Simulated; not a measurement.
# Ba2CuBrO2, a composed functional: a self-consistent calculation at fixed positions

Program: an electronic-structure code (development build), plane waves with its own PAW datasets. The cell is strained, with displaced atoms. It was generated, and needn't be a real material.

## Input

Lengths are in Å, energies in eV and positions fractional. Keys for the starting density, mixing and convergence are left out.

```yaml
crystal:
  lattice:
    - [3.98636, 0.036626, 0.095483]
    - [-1.961461, 3.863765, -0.096253]
    - [-1.763903, 1.147408, 9.587216]
  atoms:
    - { symbol: Ba, position: [0.742997, 0.255432, 0.24139], spin: 0.0 }
    - { symbol: Ba, position: [0.240828, 0.730513, 0.760464], spin: 0.0 }
    - { symbol: Cu, position: [0.50224, 0.506874, 0.498558], spin: 1.0 }
    - { symbol: Br, position: [0.999774, 0.999331, 0.003095], spin: 0.0 }
    - { symbol: O, position: [0.436846, 0.558204, 0.314992], spin: 0.0 }
    - { symbol: O, position: [0.561468, 0.447459, 0.681871], spin: 0.0 }
kpoints:
  mp_grid: { grid: [3, 3, 1], shift: [0, 0, 0] }
magnetization:
  spin_polarized: true
scf:
  occupations: { method: fermi_dirac }
hamiltonian:
  pseudopotentials: { kind: paw }
  xc:
    exchange: pbe
    correlation: pbe
    exx: { coeff: 0.154, omega: 0.306 }
basis:
  ecutwfc: 420
```

## Result

The hybrid ran on the mesh above. Its free energy and density were then corrected to a 5×5×2 mesh, by adding the change that a PBE run showed between the two meshes.

- Free energy: -22455.6244 eV per cell, -3742.6041 eV per atom (its zero depends on the PAW datasets)
- Valence electrons: 58
- k-points at the start of the run: 5
- Spin: collinear, with every site's spin moment under 0.01 μB

Electrons near each atom are the smooth valence density's integral over a sphere (radii in Å: Ba 1.40, Cu 1.40, Br 1.40, O 0.95). The spheres may overlap, only waves up to 11 Å⁻¹ are summed, and the values aren't ionic charges.

| Atom | Electrons |
|---|---|
| Ba 1 | 7.44 |
| Ba 2 | 7.44 |
| Cu 3 | 19.38 |
| Br 4 | 6.17 |
| O 5 | 5.72 |
| O 6 | 5.73 |

Long-wave Fourier components of the smooth valence density, as its integral over the cell times exp(-iG·r), in electrons:

| h k l | d, Å | Re | Im |
|---|---|---|---|
| 0 0 1 | 9.641 | -15.7 | -0.35 |
| 0 0 2 | 4.820 | 2.00 | 0.10 |
| 0 1 0 | 3.860 | -22.4 | 0.85 |
| 0 1 1 | 3.723 | 17.4 | -1.02 |
| 1 0 0 | 3.556 | -21.1 | 0.18 |
| 1 -1 -1 | 3.470 | -20.8 | -0.37 |
| 1 -1 0 | 3.461 | 17.7 | 0.55 |
| 0 1 -1 | 3.458 | 28.4 | -0.31 |
| 1 0 -1 | 3.442 | 17.5 | -0.80 |
| 1 0 1 | 3.240 | 26.5 | 0.22 |
| 0 0 3 | 3.214 | -4.06 | -0.30 |
| 0 1 2 | 3.184 | -8.42 | 0.26 |
| 1 -1 -2 | 3.099 | 25.2 | 0.41 |
| 1 -1 1 | 3.079 | -9.60 | -0.53 |

This state isn't known to be the ground state.
